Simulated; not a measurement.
# O3PdTl2, PBEsol: a self-consistent calculation at fixed positions

Program: an electronic-structure code (development build), plane waves with its own PAW datasets. The cell is a known structure type with other elements put in, at an estimated volume. It was generated, and needn't be a real material.

## Input

Lengths are in Å, energies in eV and positions fractional. Keys for the starting density, mixing and convergence are left out.

```yaml
crystal:
  lattice:
    - [0.0, 3.4539837, 0.0]
    - [3.88927, 0.0, 0.0]
    - [1.944635, 1.72699234, -6.26919032]
  atoms:
    - { symbol: O, position: [0.0, 0.5, 0.0] }
    - { symbol: Pd, position: [0.0, 0.0, 0.0] }
    - { symbol: O, position: [0.161, 0.161, 0.678] }
    - { symbol: O, position: [0.839, 0.839, 0.322] }
    - { symbol: Tl, position: [0.353, 0.353, 0.294] }
    - { symbol: Tl, position: [0.647, 0.647, 0.706] }
kpoints:
  mp_grid: { grid: [5, 5, 3], shift: [0.0, 0.0, 0.5] }
magnetization:
  spin_polarized: false
scf:
  occupations: { method: fermi_dirac, width: 0.0757 }
  lower_state_search: "off"
hamiltonian:
  pseudopotentials: { kind: paw }
  xc: pbesol
basis:
  ecutwfc: 420
```

## Result

- Free energy: -31175.1830 eV per cell, -5195.8638 eV per atom (its zero depends on the PAW datasets)
- Energy extrapolated to zero smearing: -31175.1496 eV per cell
- Valence electrons: 62
- k-points at the start of the run: 38
- Spin: not polarised

Electrons near each atom are the smooth valence density's integral over a sphere (radii in Å: O 0.95, Pd 1.40, Tl 1.40). The spheres may overlap, only waves up to 11 Å⁻¹ are summed, and the values aren't ionic charges.

| Atom | Electrons |
|---|---|
| O 1 | 5.66 |
| Pd 2 | 17.84 |
| O 3 | 5.52 |
| O 4 | 5.52 |
| Tl 5 | 11.19 |
| Tl 6 | 11.19 |

Long-wave Fourier components of the smooth valence density, as its integral over the cell times exp(-iG·r), in electrons:

| h k l | d, Å | Re | Im |
|---|---|---|---|
| 0 0 1 | 6.269 | 10.8 | 0.00 |
| 0 1 0 | 3.715 | 3.58 | 0.00 |
| 0 1 1 | 3.715 | 3.57 | 0.00 |
| 1 0 0 | 3.330 | 12.8 | 0.00 |
| 1 0 1 | 3.330 | 12.8 | 0.00 |
| 0 0 2 | 3.135 | -1.42 | 0.00 |
| 0 1 2 | 2.847 | 10.5 | 0.00 |
| 0 1 -1 | 2.847 | 10.5 | 0.00 |
| 1 0 2 | 2.663 | 17.6 | 0.00 |
| 1 0 -1 | 2.663 | 17.6 | 0.00 |
| 1 1 1 | 2.583 | 25.6 | 0.00 |
| 1 -1 0 | 2.583 | 25.6 | 0.00 |
| 1 1 0 | 2.388 | -0.40 | 0.00 |
| 1 1 2 | 2.388 | -0.40 | 0.00 |

This state isn't known to be the ground state.
